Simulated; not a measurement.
# MoRb2Cl6, a composed functional: a self-consistent calculation at fixed positions

Program: an electronic-structure code (development build), plane waves with its own PAW datasets. The cell is a known structure type with other elements put in, at an estimated volume. It was generated, and needn't be a real material.

## Input

Lengths are in Å, energies in eV and positions fractional. Keys for the starting density, mixing and convergence are left out.

```yaml
crystal:
  lattice:
    - [0.0, 4.92464, 4.92464]
    - [4.92464, 0.0, 4.92464]
    - [4.92464, 4.92464, 0.0]
  atoms:
    - { symbol: Mo, position: [0.0, 0.0, 0.0] }
    - { symbol: Rb, position: [0.25, 0.25, 0.25] }
    - { symbol: Rb, position: [0.75, 0.75, 0.75] }
    - { symbol: Cl, position: [0.237, 0.763, 0.763] }
    - { symbol: Cl, position: [0.763, 0.237, 0.763] }
    - { symbol: Cl, position: [0.763, 0.237, 0.237] }
    - { symbol: Cl, position: [0.237, 0.763, 0.237] }
    - { symbol: Cl, position: [0.763, 0.763, 0.237] }
    - { symbol: Cl, position: [0.237, 0.237, 0.763] }
kpoints:
  mp_grid: { grid: [3, 3, 3], shift: [0.0, 0.0, 0.0] }
magnetization:
  spin_polarized: false
scf:
  occupations: { method: fermi_dirac, width: 0.0226 }
  lower_state_search: "off"
hamiltonian:
  pseudopotentials: { kind: paw }
  xc: { exchange: r2scan, correlation: pbe }
basis:
  ecutwfc: 500
```

## Result

- Free energy: -18038.8088 eV per cell, -2004.3121 eV per atom (its zero depends on the PAW datasets)
- Energy extrapolated to zero smearing: -18038.7937 eV per cell
- Valence electrons: 74
- k-points at the start of the run: 4
- Spin: not polarised

Electrons near each atom are the smooth valence density's integral over a sphere (radii in Å: Mo 1.40, Rb 1.40, Cl 1.28). The spheres may overlap, only waves up to 11 Å⁻¹ are summed, and the values aren't ionic charges.

| Atom | Electrons |
|---|---|
| Mo 1 | 12.74 |
| Rb 2 | 7.46 |
| Rb 3 | 7.46 |
| Cl 4 | 6.31 |
| Cl 5 | 6.31 |
| Cl 6 | 6.31 |
| Cl 7 | 6.31 |
| Cl 8 | 6.31 |
| Cl 9 | 6.31 |

Long-wave Fourier components of the smooth valence density, as its integral over the cell times exp(-iG·r), in electrons:

| h k l | d, Å | Re | Im |
|---|---|---|---|
| 0 0 1 | 5.686 | 14.3 | 0.00 |
| 0 1 0 | 5.686 | 14.3 | 0.00 |
| 1 0 0 | 5.686 | 14.3 | 0.00 |
| 1 1 1 | 5.686 | 14.3 | 0.00 |
| 0 1 1 | 4.925 | 9.00 | 0.00 |
| 1 0 1 | 4.925 | 9.00 | 0.00 |
| 1 1 0 | 4.925 | 9.00 | 0.00 |
| 1 2 1 | 3.482 | 10.2 | 0.00 |
| 2 1 1 | 3.482 | 10.2 | 0.00 |
| 0 1 -1 | 3.482 | 10.2 | 0.00 |
| 1 0 -1 | 3.482 | 10.2 | 0.00 |
| 1 1 2 | 3.482 | 10.2 | 0.00 |
| 1 -1 0 | 3.482 | 10.2 | 0.00 |
| 0 1 2 | 2.970 | 6.92 | 0.00 |

This state isn't known to be the ground state.
